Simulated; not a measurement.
# N2Li2O6, a composed functional: a self-consistent calculation at fixed positions

Program: an electronic-structure code (development build), plane waves with its own PAW datasets. The cell is a crystal's, with a point defect. It was generated, and needn't be a real material.

## Input

Lengths are in Å, energies in eV and positions fractional. Keys for the starting density, mixing and convergence are left out.

```yaml
crystal:
  lattice:
    - [1.982331, -4.297528, -0.017022]
    - [-0.057954, 2.534279, -3.896598]
    - [5.827075, -0.067973, 0.040583]
  atoms:
    - { symbol: "N", position: [0.965088, 0.034734, 0.003635] }
    - { symbol: Li, position: [0.007134, 0.529104, 0.520064] }
    - { symbol: Li, position: [0.54869, 0.79227, 0.740683] }
    - { symbol: "N", position: [0.473376, 0.247305, 0.223336] }
    - { symbol: O, position: [0.996889, 0.735034, 0.736697] }
    - { symbol: O, position: [0.49226, 0.229248, 0.742972] }
    - { symbol: O, position: [0.037827, 0.268192, 0.77586] }
    - { symbol: O, position: [0.97553, 0.25443, 0.262681] }
    - { symbol: O, position: [0.539885, 0.820189, 0.214266] }
    - { symbol: O, position: [0.97432, 0.700531, 0.241855] }
kpoints:
  mp_grid: { grid: [5, 5, 4], shift: [0.0, 0.5, 0.5] }
magnetization:
  spin_polarized: false
scf:
  occupations: { method: fermi_dirac }
  lower_state_search: "off"
hamiltonian:
  pseudopotentials: { kind: paw }
  xc: { exchange: r2scan, correlation: pbesol }
basis:
  ecutwfc: 500
```

## Result

- Free energy: -4572.1554 eV per cell, -457.2155 eV per atom (its zero depends on the PAW datasets)
- Energy extrapolated to zero smearing: -4572.0244 eV per cell
- Valence electrons: 52
- k-points at the start of the run: 50
- Spin: not polarised

Electrons near each atom are the smooth valence density's integral over a sphere (radii in Å: N 1.02, Li 1.40, O 0.95). The spheres may overlap, only waves up to 11 Å⁻¹ are summed, and the values aren't ionic charges.

| Atom | Electrons |
|---|---|
| N 1 | 4.57 |
| Li 2 | 5.25 |
| Li 3 | 2.55 |
| N 4 | 3.96 |
| O 5 | 5.39 |
| O 6 | 5.31 |
| O 7 | 5.48 |
| O 8 | 5.30 |
| O 9 | 5.43 |
| O 10 | 5.25 |

Long-wave Fourier components of the smooth valence density, as the integral over the cell of the density times exp(-iG·r), in electrons:

| h k l | d, Å | Re | Im |
|---|---|---|---|
| 0 0 1 | 5.108 | 3.49 | -1.41 |
| 1 0 1 | 3.978 | 3.09 | 2.31 |
| 0 1 0 | 3.914 | 2.06 | -2.68 |
| 1 -1 0 | 3.895 | -0.96 | -0.80 |
| 1 -1 1 | 3.626 | 9.27 | 4.28 |
| 1 0 0 | 3.600 | 9.44 | 2.04 |
| 0 1 1 | 3.547 | 8.71 | -1.79 |
| 1 0 2 | 2.819 | 1.23 | 2.70 |
| 0 1 -1 | 2.798 | 1.86 | -0.39 |
| 1 -1 -1 | 2.748 | 0.70 | 1.06 |
| 0 0 2 | 2.554 | -21.8 | -2.77 |
| 1 -1 2 | 2.478 | 0.08 | 2.53 |
| 1 0 -1 | 2.441 | -2.09 | -0.45 |
| 0 1 2 | 2.423 | 3.67 | 0.71 |

This state isn't known to be the ground state.
